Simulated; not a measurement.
# Yb2Se6La2, a composed functional: a self-consistent calculation at fixed positions

Program: an electronic-structure code (development build), plane waves with its own PAW datasets. The cell is a crystal's, with a point defect. It was generated, and needn't be a real material.

## Input

Lengths are in Å, energies in eV and positions fractional. Keys for the starting density, mixing and convergence are left out.

```yaml
crystal:
  lattice:
    - [4.021253, -0.005016, -0.016556]
    - [2.0187, -6.46352, 0.010258]
    - [0.040142, 0.027921, -9.764298]
  atoms:
    - { symbol: Yb, position: [0.006392, 0.969949, 0.003746] }
    - { symbol: Se, position: [0.004079, 0.994656, 0.501441] }
    - { symbol: Yb, position: [0.363191, 0.281559, 0.942549] }
    - { symbol: Se, position: [0.627023, 0.713139, 0.431631] }
    - { symbol: Se, position: [0.651093, 0.713352, 0.062409] }
    - { symbol: Se, position: [0.35599, 0.294441, 0.564868] }
    - { symbol: Se, position: [0.031869, 0.861542, 0.75434] }
    - { symbol: Se, position: [0.938129, 0.166216, 0.242011] }
    - { symbol: La, position: [0.747903, 0.492933, 0.74619] }
    - { symbol: La, position: [0.253214, 0.505838, 0.249794] }
kpoints:
  mp_grid: { grid: [5, 3, 2], shift: [0.5, 0.5, 0.5] }
magnetization:
  spin_polarized: false
scf:
  occupations: { method: fermi_dirac }
  lower_state_search: standard
hamiltonian:
  pseudopotentials: { kind: paw }
  xc: { exchange: r2scan, correlation: pbe }
basis:
  ecutwfc: 500
```

## Result

- Free energy: -73010.1017 eV per cell, -7301.0102 eV per atom (its zero depends on the PAW datasets)
- Energy extrapolated to zero smearing: -73009.9950 eV per cell
- Valence electrons: 166
- k-points at the start of the run: 15
- Spin: not polarised

Electrons near each atom are the smooth valence density's integral over a sphere (radii in Å: Yb 1.40, Se 1.40, La 1.40). The spheres may overlap, only waves up to 11 Å⁻¹ are summed, and the values aren't ionic charges.

| Atom | Electrons |
|---|---|
| Yb 1 | 22.41 |
| Se 2 | 14.72 |
| Yb 3 | 22.21 |
| Se 4 | 15.00 |
| Se 5 | 15.24 |
| Se 6 | 15.00 |
| Se 7 | 15.13 |
| Se 8 | 15.13 |
| La 9 | 8.24 |
| La 10 | 8.20 |

Long-wave Fourier components of the smooth valence density, as its integral over the cell times exp(-iG·r), in electrons:

| h k l | d, Å | Re | Im |
|---|---|---|---|
| 0 0 1 | 9.764 | 16.1 | 1.52 |
| 0 1 0 | 6.461 | 20.6 | -3.82 |
| 0 1 -1 | 5.402 | 5.82 | -4.53 |
| 0 1 1 | 5.374 | 8.37 | -2.20 |
| 0 0 2 | 4.882 | 35.4 | 1.98 |
| 0 1 -2 | 3.906 | 17.5 | 0.91 |
| 0 1 2 | 3.884 | 19.9 | -1.31 |
| 1 1 0 | 3.842 | 17.4 | 7.66 |
| 1 0 0 | 3.837 | 18.7 | -3.42 |
| 1 1 1 | 3.583 | -19.8 | 6.28 |
| 1 0 1 | 3.583 | 16.9 | -3.54 |
| 1 1 -1 | 3.568 | 22.7 | 8.92 |
| 1 0 -1 | 3.559 | -8.58 | -2.63 |
| 0 0 3 | 3.255 | 8.77 | 3.53 |

This state isn't known to be the ground state.
